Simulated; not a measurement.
# La3N, PBE: a self-consistent calculation at fixed positions

Program: an electronic-structure code (development build), plane waves with its own PAW datasets. The cell is a crystal's, with a point defect. It was generated, and needn't be a real material.

## Input

Lengths are in Å, energies in eV and positions fractional. Keys for the starting density, mixing and convergence are left out.

```yaml
crystal:
  lattice:
    - [5.041451, 0.082856, -0.099804]
    - [0.082856, 5.234069, 0.057753]
    - [-0.099804, 0.057753, 5.332307]
  atoms:
    - { symbol: La, position: [0.50883, 0.510864, 0.99751] }
    - { symbol: La, position: [0.009691, 0.521805, 0.507657] }
    - { symbol: La, position: [0.478007, 0.979007, 0.488042] }
    - { symbol: "N", position: [0.507012, 0.500048, 0.495947] }
kpoints:
  mp_grid: { grid: [4, 4, 4], shift: [0.0, 0.0, 0.5] }
magnetization:
  spin_polarized: false
scf:
  occupations: { method: fermi_dirac }
  lower_state_search: "off"
hamiltonian:
  pseudopotentials: { kind: paw }
  xc: pbe
basis:
  ecutwfc: 420
```

## Result

- Free energy: -19135.2743 eV per cell, -4783.8186 eV per atom (its zero depends on the PAW datasets)
- Energy extrapolated to zero smearing: -19135.1603 eV per cell
- Valence electrons: 38
- k-points at the start of the run: 32
- Spin: not polarised

Electrons near each atom are the smooth valence density's integral over a sphere (radii in Å: La 1.40, N 1.02). The spheres may overlap, only waves up to 11 Å⁻¹ are summed, and the values aren't ionic charges.

| Atom | Electrons |
|---|---|
| La 1 | 8.22 |
| La 2 | 8.30 |
| La 3 | 8.26 |
| N 4 | 4.75 |

Long-wave Fourier components of the smooth valence density, as its integral over the cell times exp(-iG·r), in electrons:

| h k l | d, Å | Re | Im |
|---|---|---|---|
| 0 0 1 | 5.328 | -12.1 | -0.20 |
| 0 1 0 | 5.231 | -12.0 | 2.57 |
| 1 0 0 | 5.037 | -11.6 | -0.86 |
| 0 1 1 | 3.776 | -1.32 | -1.77 |
| 1 0 -1 | 3.734 | -1.36 | 0.52 |
| 0 1 -1 | 3.691 | -1.18 | -0.47 |
| 1 1 0 | 3.689 | -1.02 | -1.22 |
| 1 0 1 | 3.591 | -1.13 | 1.78 |
| 1 -1 0 | 3.570 | -1.06 | -0.49 |
| 1 1 -1 | 3.051 | 8.61 | -0.14 |
| 1 -1 -1 | 3.027 | 8.61 | 0.43 |
| 1 1 1 | 3.016 | 8.19 | 0.04 |
| 1 -1 1 | 2.908 | 7.98 | 0.56 |
| 0 0 2 | 2.664 | 12.8 | 0.44 |

This state isn't known to be the ground state.
